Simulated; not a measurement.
# O3PbTi, a composed functional: a self-consistent calculation at fixed positions

Program: an electronic-structure code (development build), plane waves with its own PAW datasets. The cell is strained, with displaced atoms. It was generated, and needn't be a real material.

## Input

Lengths are in Å, energies in eV and positions fractional. Keys for the starting density, mixing and convergence are left out.

```yaml
crystal:
  lattice:
    - [3.84717853, -0.00168871, -0.00267385]
    - [-0.00168871, 3.84645243, -0.00018129]
    - [-0.00283199, -0.00019201, 4.07757906]
  atoms:
    - { symbol: O, position: [0.50806727, 0.99119359, 0.61547443], spin: 0.0 }
    - { symbol: O, position: [0.00735531, 0.49214956, 0.61397768], spin: 0.0 }
    - { symbol: O, position: [0.49440868, 0.50295181, 0.13999843], spin: 0.0 }
    - { symbol: Pb, position: [0.99953747, 0.99823369, 0.99839212], spin: 0.0 }
    - { symbol: Ti, position: [0.49132862, 0.51141176, 0.53846424], spin: 1.0 }
kpoints:
  mp_grid: { grid: [3, 3, 3], shift: [0, 0, 0] }
magnetization:
  spin_polarized: true
scf:
  occupations: { method: gaussian, width: 0.0676 }
hamiltonian:
  pseudopotentials: { kind: paw }
  xc: { preset: r2scan0, exx: 0.203 }
basis:
  ecutwfc: 500
```

## Result

The hybrid ran on the mesh above. Its free energy and density were then corrected to a 5×5×5 mesh, by adding the change that an r2SCAN run showed between the two meshes.

- Free energy: -16131.2036 eV per cell, -3226.2407 eV per atom (its zero depends on the PAW datasets)
- Valence electrons: 44
- k-points at the start of the run: 14
- Spin: collinear, with every site's spin moment under 0.01 μB

Electrons near each atom are the smooth valence density's integral over a sphere (radii in Å: O 0.95, Pb 1.40, Ti 1.40). The spheres may overlap, only waves up to 11 Å⁻¹ are summed, and the values aren't ionic charges.

| Atom | Electrons |
|---|---|
| O 1 | 5.82 |
| O 2 | 5.81 |
| O 3 | 5.88 |
| Pb 4 | 11.85 |
| Ti 5 | 12.74 |

Long-wave Fourier components of the smooth valence density, as the integral over the cell of the density times exp(-iG·r), in electrons:

| h k l | d, Å | Re | Im |
|---|---|---|---|
| 0 0 1 | 4.078 | -3.46 | 4.97 |
| 1 0 0 | 3.847 | -4.30 | -0.60 |
| 0 1 0 | 3.846 | -4.30 | 0.84 |
| 1 0 -1 | 2.800 | 10.8 | -1.47 |
| 0 1 -1 | 2.798 | 10.9 | -2.16 |
| 0 1 1 | 2.798 | 10.7 | 1.44 |
| 1 0 1 | 2.796 | 10.7 | 2.01 |
| 1 -1 0 | 2.721 | 9.03 | 1.89 |
| 1 1 0 | 2.719 | 9.02 | 0.01 |
| 1 -1 -1 | 2.264 | 8.12 | 5.03 |
| 1 1 -1 | 2.263 | 7.50 | 6.43 |
| 1 -1 1 | 2.263 | 7.08 | -7.34 |
| 1 1 1 | 2.261 | 7.67 | -5.97 |
| 0 0 2 | 2.039 | 8.90 | -11.6 |

This state isn't known to be the ground state. A hybrid can settle in a wrong state on a partly filled d or f shell, so these values are doubtful.
